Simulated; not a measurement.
# LaS2Rb, a composed functional: a self-consistent calculation at fixed positions

Program: an electronic-structure code (development build), plane waves with its own PAW datasets. The cell is strained, with displaced atoms. It was generated, and needn't be a real material.

## Input

Lengths are in Å, energies in eV and positions fractional. Keys for the starting density, mixing and convergence are left out.

```yaml
crystal:
  lattice:
    - [4.203042, -0.072966, -0.020865]
    - [-2.164712, 3.828288, 0.04122]
    - [-2.159707, 1.363667, 7.87466]
  atoms:
    - { symbol: La, position: [0.465029, 0.542175, 0.507004] }
    - { symbol: S, position: [0.293112, 0.826447, 0.723567] }
    - { symbol: S, position: [0.785118, 0.263551, 0.285883] }
    - { symbol: Rb, position: [0.016317, 0.994905, 0.990829] }
kpoints:
  mp_grid: { grid: [3, 3, 1], shift: [0, 0, 0] }
magnetization:
  spin_polarized: false
scf:
  occupations: { method: fermi_dirac }
hamiltonian:
  pseudopotentials: { kind: paw }
  xc: { preset: r2scan0, exx: 0.312 }
basis:
  ecutwfc: 500
```

## Result

The hybrid ran on the mesh above. Its free energy and density were then corrected to a 5×5×3 mesh, by adding the change that an r2SCAN run showed between the two meshes.

- Free energy: -11361.9356 eV per cell, -2840.4839 eV per atom (its zero depends on the PAW datasets)
- Valence electrons: 32
- k-points at the start of the run: 5
- Spin: not polarised

Electrons near each atom are the smooth valence density's integral over a sphere (radii in Å: La 1.40, S 1.32, Rb 1.40). The spheres may overlap, only waves up to 11 Å⁻¹ are summed, and the values aren't ionic charges.

| Atom | Electrons |
|---|---|
| La 1 | 8.02 |
| S 2 | 5.37 |
| S 3 | 5.34 |
| Rb 4 | 7.49 |

Long-wave Fourier components of the smooth valence density, as its integral over the cell times exp(-iG·r), in electrons:

| h k l | d, Å | Re | Im |
|---|---|---|---|
| 0 0 1 | 7.853 | -3.44 | 0.89 |
| 0 0 2 | 3.926 | 3.90 | 0.56 |
| 0 1 0 | 3.732 | 1.57 | 1.16 |
| 1 -1 -1 | 3.692 | 0.78 | -3.66 |
| 0 1 1 | 3.624 | 3.22 | 1.10 |
| 1 0 0 | 3.580 | -0.03 | -1.62 |
| 1 -1 0 | 3.538 | 2.60 | 1.45 |
| 1 0 -1 | 3.463 | 3.18 | 1.93 |
| 1 -1 -2 | 3.173 | 13.8 | 1.79 |
| 0 1 -1 | 3.164 | 14.0 | -2.42 |
| 1 0 1 | 3.085 | 13.8 | -1.04 |
| 0 1 2 | 2.976 | 1.48 | 1.57 |
| 1 -1 1 | 2.901 | 2.48 | -1.94 |
| 1 0 -2 | 2.873 | 2.35 | -2.38 |

This state isn't known to be the ground state.
